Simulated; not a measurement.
# Yb2Pt6, PBE +U: a self-consistent calculation at fixed positions

Program: an electronic-structure code (development build), plane waves with its own PAW datasets. The cell matches entry 1522642 of the Crystallography Open Database, at 1.002 times its volume per atom.

## Input

Lengths are in Å, energies in eV and positions fractional. Keys for the starting density, mixing and convergence are left out.

```yaml
crystal:
  lattice:
    - [4.08405766, 0.0, 4.08405766]
    - [0.0, 4.08405766, 0.0]
    - [4.08405766, 0.0, -4.08405766]
  atoms:
    - { symbol: Yb, position: [0.0, 0.0, 0.0] }
    - { symbol: Yb, position: [0.5, 0.0, 0.5] }
    - { symbol: Pt, position: [0.25, 0.5, 0.75] }
    - { symbol: Pt, position: [0.75, 0.5, 0.25] }
    - { symbol: Pt, position: [0.0, 0.0, 0.5] }
    - { symbol: Pt, position: [0.5, 0.0, 0.0] }
    - { symbol: Pt, position: [0.25, 0.5, 0.25] }
    - { symbol: Pt, position: [0.75, 0.5, 0.75] }
kpoints:
  mp_grid: { grid: [3, 5, 3], shift: [0.5, 0.0, 0.5] }
magnetization:
  spin_polarized: true
scf:
  occupations: { method: fermi_dirac, width: 0.0834 }
hamiltonian:
  pseudopotentials: { kind: paw }
  xc: pbe
  hubbard:
    projectors: all-electron-ortho-atomic
    sites: [{ species: Yb, l: f, u_eff: 4.27 }]
basis:
  ecutwfc: 420
```

## Result

- Free energy: -102732.8352 eV per cell, -12841.6044 eV per atom (its zero depends on the PAW datasets)
- Energy extrapolated to zero smearing: -102732.7113 eV per cell
- Valence electrons: 156
- k-points at the start of the run: 23 (the crystal's symmetry wasn't imposed)
- Spin: collinear
- Total spin moment of the cell: about 1.6 μB

Electrons near each atom are the smooth valence density's integral over a sphere (radii in Å: Yb 1.40, Pt 1.40). The spheres may overlap, only waves up to 11 Å⁻¹ are summed, and the values aren't ionic charges. The spin moments are the program's own, from other spheres that don't overlap.

| Atom | Electrons | Spin moment, μB |
|---|---|---|
| Yb 1 | 22.25 | 0.73 |
| Yb 2 | 22.25 | 0.73 |
| Pt 3 | 17.00 | 0.02 |
| Pt 4 | 17.00 | 0.02 |
| Pt 5 | 17.00 | 0.03 |
| Pt 6 | 17.00 | 0.03 |
| Pt 7 | 17.00 | 0.03 |
| Pt 8 | 17.00 | 0.03 |

Long-wave Fourier components of the smooth valence density, as its integral over the cell times exp(-iG·r), in electrons:

| h k l | d, Å | Re | Im |
|---|---|---|---|
| 0 1 0 | 4.084 | 11.0 | 0.00 |
| 1 0 1 | 4.084 | 11.0 | 0.00 |
| 1 0 -1 | 4.084 | 11.0 | 0.00 |
| 0 0 2 | 2.888 | 11.0 | 0.00 |
| 1 1 1 | 2.888 | 11.0 | 0.00 |
| 1 1 -1 | 2.888 | 11.0 | 0.00 |
| 1 -1 1 | 2.888 | 11.0 | 0.00 |
| 1 -1 -1 | 2.888 | 11.0 | 0.00 |
| 2 0 0 | 2.888 | 11.0 | 0.00 |
| 0 1 2 | 2.358 | 76.8 | 0.00 |
| 0 1 -2 | 2.358 | 76.8 | 0.00 |
| 2 1 0 | 2.358 | 76.8 | 0.00 |
| 2 -1 0 | 2.358 | 76.8 | 0.00 |
| 0 2 0 | 2.042 | 63.6 | 0.00 |

This state isn't known to be the ground state.
